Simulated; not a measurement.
# ScS, PBEsol: a self-consistent calculation at fixed positions

Program: an electronic-structure code (development build), plane waves with its own PAW datasets. The cell is a known structure type with other elements put in, at an estimated volume. It was generated, and needn't be a real material.

## Input

Lengths are in Å, energies in eV and positions fractional. Keys for the starting density, mixing and convergence are left out.

```yaml
crystal:
  lattice:
    - [0.0, 2.753595, 2.753595]
    - [2.753595, 0.0, 2.753595]
    - [2.753595, 2.753595, 0.0]
  atoms:
    - { symbol: Sc, position: [0.0, 0.0, 0.0] }
    - { symbol: S, position: [0.5, 0.5, 0.5] }
kpoints:
  mp_grid: { grid: [6, 6, 6], shift: [0.0, 0.0, 0.0] }
magnetization:
  spin_polarized: false
scf:
  occupations: { method: cold, width: 0.0621 }
  lower_state_search: "off"
hamiltonian:
  pseudopotentials: { kind: paw }
  xc: pbesol
basis:
  ecutwfc: 420
```

## Result

- Free energy: -2999.8789 eV per cell, -1499.9394 eV per atom (its zero depends on the PAW datasets)
- Energy extrapolated to zero smearing: -2999.8787 eV per cell
- Valence electrons: 17
- k-points at the start of the run: 16
- Spin: not polarised

Electrons near each atom are the smooth valence density's integral over a sphere (radii in Å: Sc 1.40, S 1.32). The spheres may overlap, only waves up to 11 Å⁻¹ are summed, and the values aren't ionic charges.

| Atom | Electrons |
|---|---|
| Sc 1 | 9.42 |
| S 2 | 5.36 |

Long-wave Fourier components of the smooth valence density, as its integral over the cell times exp(-iG·r), in electrons:

| h k l | d, Å | Re | Im |
|---|---|---|---|
| 0 0 1 | 3.180 | 3.69 | 0.00 |
| 0 1 0 | 3.180 | 3.69 | 0.00 |
| 1 0 0 | 3.180 | 3.69 | 0.00 |
| 1 1 1 | 3.180 | 3.69 | 0.00 |
| 0 1 1 | 2.754 | 8.04 | 0.00 |
| 1 0 1 | 2.754 | 8.04 | 0.00 |
| 1 1 0 | 2.754 | 8.04 | 0.00 |
| 0 1 -1 | 1.947 | 4.63 | 0.00 |
| 1 0 -1 | 1.947 | 4.63 | 0.00 |
| 1 1 2 | 1.947 | 4.63 | 0.00 |
| 1 2 1 | 1.947 | 4.63 | 0.00 |
| 1 -1 0 | 1.947 | 4.63 | 0.00 |
| 2 1 1 | 1.947 | 4.63 | 0.00 |
| 0 1 2 | 1.661 | 2.86 | 0.00 |

This state isn't known to be the ground state.
